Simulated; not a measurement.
# Bi4I4S4, r2SCAN: a self-consistent calculation at fixed positions

Program: an electronic-structure code (development build), plane waves with its own PAW datasets. The cell is a slab in vacuum. It was generated, and needn't be a real material.

## Input

Lengths are in Å, energies in eV and positions fractional. Keys for the starting density, mixing and convergence are left out.

```yaml
crystal:
  lattice:
    - [10.146379, 0.0, 0.0]
    - [-0.005111, 4.134285, 0.0]
    - [0.0, 0.0, 23.81597469]
  atoms:
    - { symbol: Bi, position: [0.128631, 0.333756, 0.45126564] }
    - { symbol: Bi, position: [0.877543, 0.762464, 0.36303622] }
    - { symbol: Bi, position: [0.376674, 0.261137, 0.63035539] }
    - { symbol: Bi, position: [0.649944, 0.731484, 0.53627465] }
    - { symbol: I, position: [0.837938, 0.279426, 0.57049739] }
    - { symbol: I, position: [0.155092, 0.796141, 0.60403237] }
    - { symbol: I, position: [0.657926, 0.258132, 0.40843173] }
    - { symbol: I, position: [0.327047, 0.711091, 0.40262603] }
    - { symbol: S, position: [0.024674, 0.197439, 0.3569033] }
    - { symbol: S, position: [0.934222, 0.759617, 0.47617979] }
    - { symbol: S, position: [0.452891, 0.258632, 0.51836366] }
    - { symbol: S, position: [0.519931, 0.77161, 0.6430967] }
kpoints:
  mp_grid: { grid: [2, 4, 1], shift: [0.0, 0.0, 0.0] }
magnetization:
  spin_polarized: false
scf:
  occupations: { method: fermi_dirac }
  lower_state_search: "off"
hamiltonian:
  pseudopotentials: { kind: paw }
  xc: r2scan
efield:
  axis: 3
  dipole_correction: true
basis:
  ecutwfc: 500
```

## Result

- Free energy: -83381.9743 eV per cell, -6948.4979 eV per atom (its zero depends on the PAW datasets)
- Energy extrapolated to zero smearing: -83381.9729 eV per cell
- Valence electrons: 152
- k-points at the start of the run: 6
- Spin: not polarised

Electrons near each atom are the smooth valence density's integral over a sphere (radii in Å: Bi 1.40, I 1.40, S 1.32). The spheres may overlap, only waves up to 11 Å⁻¹ are summed, and the values aren't ionic charges.

| Atom | Electrons |
|---|---|
| Bi 1 | 12.68 |
| Bi 2 | 12.78 |
| Bi 3 | 12.73 |
| Bi 4 | 12.61 |
| I 5 | 15.15 |
| I 6 | 15.12 |
| I 7 | 15.09 |
| I 8 | 15.11 |
| S 9 | 5.49 |
| S 10 | 5.21 |
| S 11 | 5.18 |
| S 12 | 5.36 |

Long-wave Fourier components of the smooth valence density, as its integral over the cell times exp(-iG·r), in electrons:

| h k l | d, Å | Re | Im |
|---|---|---|---|
| 0 0 1 | 23.816 | -124 | -3.07 |
| 0 0 2 | 11.908 | 56.6 | 3.99 |
| 1 0 0 | 10.146 | 2.35 | 1.14 |
| 1 0 1 | 9.335 | 7.44 | -14.0 |
| 1 0 -1 | 9.335 | -11.2 | 8.20 |
| 0 0 3 | 7.939 | 11.8 | -2.23 |
| 1 0 2 | 7.723 | -7.93 | 18.3 |
| 1 0 -2 | 7.723 | 9.69 | -3.84 |
| 1 0 3 | 6.252 | -3.90 | -11.4 |
| 1 0 -3 | 6.252 | 3.45 | -11.7 |
| 0 0 4 | 5.954 | -49.3 | -0.99 |
| 1 0 4 | 5.135 | 21.4 | 1.76 |
| 1 0 -4 | 5.135 | -21.1 | 24.1 |
| 2 0 0 | 5.073 | -12.8 | 2.10 |

This state isn't known to be the ground state.
